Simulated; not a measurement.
# LaSi2Pd2, HSE06 with spin-orbit coupling: a self-consistent calculation at fixed positions

Program: an electronic-structure code (development build), plane waves with its own PAW datasets. The cell is a known structure type with other elements put in, then strained and with its atoms displaced. It was generated, and needn't be a real material.

## Input

Lengths are in Å, energies in eV and positions fractional. Keys for the starting density, mixing and convergence are left out.

```yaml
crystal:
  lattice:
    - [-0.02932, 4.093404, -0.035778]
    - [4.080999, -0.02932, 0.006975]
    - [2.017654, 2.074032, -4.809485]
  atoms:
    - { symbol: La, position: [0.031165, 0.038389, 0.988489] }
    - { symbol: Si, position: [0.378256, 0.363047, 0.221928] }
    - { symbol: Si, position: [0.598783, 0.597365, 0.801444] }
    - { symbol: Pd, position: [0.751945, 0.262674, 0.513887] }
    - { symbol: Pd, position: [0.250768, 0.728854, 0.517458] }
kpoints:
  mp_grid: { grid: [3, 3, 2], shift: [0, 0, 0] }
magnetization:
  noncollinear: true
  spin_orbit: true
scf:
  occupations: { method: gaussian, width: 0.0215 }
hamiltonian:
  pseudopotentials: { kind: paw_fr }
  xc: hse06
basis:
  ecutwfc: 420
```

## Result

The hybrid ran on the mesh above. Its free energy and density were then corrected to a 5×5×4 mesh, by adding the change that a PBE run showed between the two meshes.

- Free energy: -21477.7530 eV per cell, -4295.5506 eV per atom (its zero depends on the PAW datasets)
- Valence electrons: 55
- k-points at the start of the run: 10
- Spin: spinor wavefunctions, with every site's spin moment under 0.01 μB

Electrons near each atom are the smooth valence density's integral over a sphere (radii in Å: La 1.40, Si 1.40, Pd 1.40). The spheres may overlap, only waves up to 11 Å⁻¹ are summed, and the values aren't ionic charges.

| Atom | Electrons |
|---|---|
| La 1 | 8.38 |
| Si 2 | 4.05 |
| Si 3 | 4.14 |
| Pd 4 | 17.70 |
| Pd 5 | 17.69 |

Long-wave Fourier components of the smooth valence density, as the integral over the cell of the density times exp(-iG·r), in electrons:

| h k l | d, Å | Re | Im |
|---|---|---|---|
| 0 0 1 | 4.795 | -21.5 | 3.39 |
| 1 0 1 | 3.788 | 2.78 | -0.73 |
| 0 1 0 | 3.759 | -0.17 | -1.77 |
| 0 1 1 | 3.751 | 5.01 | -1.30 |
| 1 0 0 | 3.741 | 2.75 | -1.30 |
| 1 -1 0 | 2.911 | -16.9 | 0.86 |
| 1 1 1 | 2.869 | -17.0 | 0.80 |
| 1 0 2 | 2.541 | 2.78 | -0.09 |
| 0 1 -1 | 2.520 | 5.36 | -0.48 |
| 0 1 2 | 2.512 | 1.36 | 0.02 |
| 1 -1 1 | 2.504 | 22.5 | -2.34 |
| 1 0 -1 | 2.498 | 2.66 | -0.69 |
| 1 1 2 | 2.473 | 22.1 | -4.18 |
| 1 -1 -1 | 2.472 | 22.4 | 1.17 |

This state isn't known to be the ground state.
